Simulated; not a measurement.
# Ho4P4, PBE: a self-consistent calculation at fixed positions

Program: an electronic-structure code (development build), plane waves with its own PAW datasets. The cell is strained, with displaced atoms. It was generated, and needn't be a real material.

## Input

Lengths are in Å, energies in eV and positions fractional. Keys for the starting density, mixing and convergence are left out.

```yaml
crystal:
  lattice:
    - [-2.849828, 0.021003, 2.879369]
    - [2.886615, -5.813195, 2.874149]
    - [2.831, 5.799587, 2.902548]
  atoms:
    - { symbol: Ho, position: [0.986221, 0.002601, 0.991047] }
    - { symbol: Ho, position: [0.004615, 0.489049, 0.483693] }
    - { symbol: Ho, position: [0.505597, 0.995493, 0.483721] }
    - { symbol: Ho, position: [0.484766, 0.508007, 0.012099] }
    - { symbol: P, position: [0.98652, 0.240203, 0.76799] }
    - { symbol: P, position: [0.995908, 0.737324, 0.235285] }
    - { symbol: P, position: [0.47779, 0.265956, 0.259712] }
    - { symbol: P, position: [0.505832, 0.747225, 0.745661] }
kpoints:
  mp_grid: { grid: [5, 3, 3], shift: [0.5, 0.5, 0.5] }
magnetization:
  spin_polarized: false
scf:
  occupations: { method: fermi_dirac }
  lower_state_search: "off"
hamiltonian:
  pseudopotentials: { kind: paw }
  xc: pbe
basis:
  ecutwfc: 420
```

## Result

- Free energy: -48301.0827 eV per cell, -6037.6353 eV per atom (its zero depends on the PAW datasets)
- Energy extrapolated to zero smearing: -48299.7536 eV per cell
- Valence electrons: 104
- k-points at the start of the run: 23
- Spin: not polarised

Electrons near each atom are the smooth valence density's integral over a sphere (radii in Å: Ho 1.40, P 1.39). The spheres may overlap, only waves up to 11 Å⁻¹ are summed, and the values aren't ionic charges.

| Atom | Electrons |
|---|---|
| Ho 1 | 18.90 |
| Ho 2 | 18.92 |
| Ho 3 | 18.86 |
| Ho 4 | 18.93 |
| P 5 | 4.47 |
| P 6 | 4.56 |
| P 7 | 4.57 |
| P 8 | 4.44 |

Long-wave Fourier components of the smooth valence density, as its integral over the cell times exp(-iG·r), in electrons:

| h k l | d, Å | Re | Im |
|---|---|---|---|
| 0 1 0 | 6.669 | -0.53 | -0.10 |
| 0 0 1 | 6.648 | 0.62 | -4.21 |
| 0 1 -1 | 5.806 | 0.06 | -1.91 |
| 0 1 1 | 4.064 | 0.02 | 4.07 |
| 1 0 0 | 4.051 | 0.04 | -0.03 |
| 0 2 -1 | 3.499 | -0.84 | -1.63 |
| 0 1 -2 | 3.490 | -1.29 | -4.11 |
| 1 0 1 | 3.482 | 0.00 | 1.75 |
| 1 1 0 | 3.466 | -0.08 | 1.28 |
| 1 -1 0 | 3.458 | 0.42 | 6.11 |
| 1 0 -1 | 3.437 | 1.52 | -2.08 |
| 1 -1 1 | 3.338 | 48.7 | 3.72 |
| 0 2 0 | 3.335 | 48.7 | 0.61 |
| 0 0 2 | 3.324 | 48.1 | 5.59 |

This state isn't known to be the ground state.
